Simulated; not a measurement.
# Yb4Ge4Ir2, LDA: a self-consistent calculation at fixed positions

Program: an electronic-structure code (development build), plane waves with its own PAW datasets. The cell is strained, with displaced atoms. It was generated, and needn't be a real material.

## Input

Lengths are in Å, energies in eV and positions fractional. Keys for the starting density, mixing and convergence are left out.

```yaml
crystal:
  lattice:
    - [0.00315, 4.439251, -0.033201]
    - [5.097516, -2.2158, 0.062773]
    - [-0.680803, 2.290089, -9.13951]
  atoms:
    - { symbol: Yb, position: [0.189415, 0.295312, 0.891931] }
    - { symbol: Yb, position: [0.800648, 0.715768, 0.119212] }
    - { symbol: Ge, position: [0.340666, 0.25719, 0.556879] }
    - { symbol: Ge, position: [0.636538, 0.745305, 0.44548] }
    - { symbol: Ge, position: [0.469194, 0.858436, 0.876678] }
    - { symbol: Ge, position: [0.532038, 0.161892, 0.120498] }
    - { symbol: Ir, position: [0.250176, 0.866615, 0.344282] }
    - { symbol: Ir, position: [0.778205, 0.178415, 0.655083] }
    - { symbol: Yb, position: [0.955601, 0.693777, 0.659565] }
    - { symbol: Yb, position: [0.02537, 0.318293, 0.298082] }
kpoints:
  mp_grid: { grid: [5, 4, 2], shift: [0.0, 0.5, 0.0] }
magnetization:
  spin_polarized: false
scf:
  occupations: { method: cold, width: 0.0218 }
  lower_state_search: "off"
hamiltonian:
  pseudopotentials: { kind: paw }
  xc: lda
basis:
  ecutwfc: 420
```

## Result

- Free energy: -94439.1404 eV per cell, -9443.9140 eV per atom (its zero depends on the PAW datasets)
- Energy extrapolated to zero smearing: -94439.1409 eV per cell
- Valence electrons: 186
- k-points at the start of the run: 20
- Spin: not polarised

Electrons near each atom are the smooth valence density's integral over a sphere (radii in Å: Yb 1.40, Ge 1.40, Ir 1.40). The spheres may overlap, only waves up to 11 Å⁻¹ are summed, and the values aren't ionic charges.

| Atom | Electrons |
|---|---|
| Yb 1 | 22.10 |
| Yb 2 | 22.11 |
| Ge 3 | 13.24 |
| Ge 4 | 13.13 |
| Ge 5 | 13.02 |
| Ge 6 | 13.15 |
| Ir 7 | 16.09 |
| Ir 8 | 16.12 |
| Yb 9 | 22.21 |
| Yb 10 | 22.15 |

Long-wave Fourier components of the smooth valence density, as its integral over the cell times exp(-iG·r), in electrons:

| h k l | d, Å | Re | Im |
|---|---|---|---|
| 0 0 1 | 9.116 | -8.36 | -3.44 |
| 0 1 0 | 5.081 | 2.71 | -2.15 |
| 0 1 -1 | 4.605 | -4.28 | -4.62 |
| 0 0 2 | 4.558 | -10.4 | -7.45 |
| 0 1 1 | 4.288 | 6.14 | -5.08 |
| 1 -1 1 | 4.007 | 8.05 | 6.12 |
| 1 0 0 | 3.990 | 17.0 | 1.58 |
| 1 0 1 | 3.958 | -5.52 | -1.49 |
| 1 -1 0 | 3.927 | 7.34 | 0.88 |
| 0 1 -2 | 3.543 | -7.88 | 0.46 |
| 1 -1 2 | 3.455 | -26.7 | -7.80 |
| 1 0 -1 | 3.414 | -14.4 | -1.22 |
| 1 0 2 | 3.353 | 21.8 | -9.30 |
| 1 -1 -1 | 3.306 | 6.01 | 3.75 |

This state isn't known to be the ground state.
